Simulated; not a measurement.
# KAlSe2O8, PBE with spin-orbit coupling: a self-consistent calculation at fixed positions

Program: an electronic-structure code (development build), plane waves with its own PAW datasets. The cell is a known structure type with other elements put in, then strained and with its atoms displaced. It was generated, and needn't be a real material.

## Input

Lengths are in Å, energies in eV and positions fractional. Keys for the starting density, mixing and convergence are left out.

```yaml
crystal:
  lattice:
    - [4.951481, 0.052849, -0.004577]
    - [-2.429972, 4.155463, 0.007046]
    - [-0.007741, 0.009293, 8.350952]
  atoms:
    - { symbol: K, position: [0.016494, 0.010377, 0.007741] }
    - { symbol: Al, position: [0.992368, 0.016374, 0.496266] }
    - { symbol: Se, position: [0.331103, 0.654792, 0.220238] }
    - { symbol: Se, position: [0.63952, 0.338798, 0.773468] }
    - { symbol: O, position: [0.2811, 0.645193, 0.015033] }
    - { symbol: O, position: [0.631281, 0.322797, 0.977559] }
    - { symbol: O, position: [0.307285, 0.298136, 0.326797] }
    - { symbol: O, position: [0.639571, 0.947158, 0.327338] }
    - { symbol: O, position: [0.993628, 0.69567, 0.312324] }
    - { symbol: O, position: [0.371073, 0.351923, 0.659382] }
    - { symbol: O, position: [0.971013, 0.656994, 0.678297] }
    - { symbol: O, position: [0.652074, 0.975556, 0.704185] }
kpoints:
  mp_grid: { grid: [4, 4, 2], shift: [0.0, 0.0, 0.0] }
magnetization:
  noncollinear: true
  spin_orbit: true
scf:
  occupations: { method: methfessel_paxton, width: 0.018 }
hamiltonian:
  pseudopotentials: { kind: paw_fr }
  xc: pbe
basis:
  ecutwfc: 420
```

## Result

- Free energy: -17543.2732 eV per cell, -1461.9394 eV per atom (its zero depends on the PAW datasets)
- Energy extrapolated to zero smearing: -17543.2732 eV per cell
- Valence electrons: 92
- k-points at the start of the run: 20
- Spin: spinor wavefunctions, with every site's spin moment under 0.01 μB

Electrons near each atom are the smooth valence density's integral over a sphere (radii in Å: K 1.40, Al 1.40, Se 1.40, O 0.95). The spheres may overlap, only waves up to 11 Å⁻¹ are summed, and the values aren't ionic charges.

| Atom | Electrons |
|---|---|
| K 1 | 7.87 |
| Al 2 | 1.77 |
| Se 3 | 16.27 |
| Se 4 | 16.91 |
| O 5 | 5.59 |
| O 6 | 5.64 |
| O 7 | 5.56 |
| O 8 | 5.66 |
| O 9 | 5.51 |
| O 10 | 5.73 |
| O 11 | 5.61 |
| O 12 | 5.52 |

Long-wave Fourier components of the smooth valence density, as its integral over the cell times exp(-iG·r), in electrons:

| h k l | d, Å | Re | Im |
|---|---|---|---|
| 0 0 1 | 8.351 | 7.37 | -0.01 |
| 1 0 0 | 4.301 | -12.7 | -2.43 |
| 1 -1 0 | 4.220 | -4.78 | -2.94 |
| 0 1 0 | 4.181 | -10.9 | 1.26 |
| 0 0 2 | 4.176 | -25.5 | -0.42 |
| 1 0 -1 | 3.824 | 22.3 | 2.29 |
| 1 0 1 | 3.823 | -22.9 | -5.83 |
| 1 -1 -1 | 3.771 | -25.7 | -0.10 |
| 1 -1 1 | 3.762 | 18.9 | -0.01 |
| 0 1 1 | 3.742 | 19.4 | -2.25 |
| 0 1 -1 | 3.735 | -22.4 | 0.79 |
| 1 0 -2 | 2.997 | 20.0 | -1.64 |
| 1 0 2 | 2.995 | 5.28 | -3.71 |
| 1 -1 -2 | 2.972 | 2.25 | -0.13 |

This state isn't known to be the ground state.
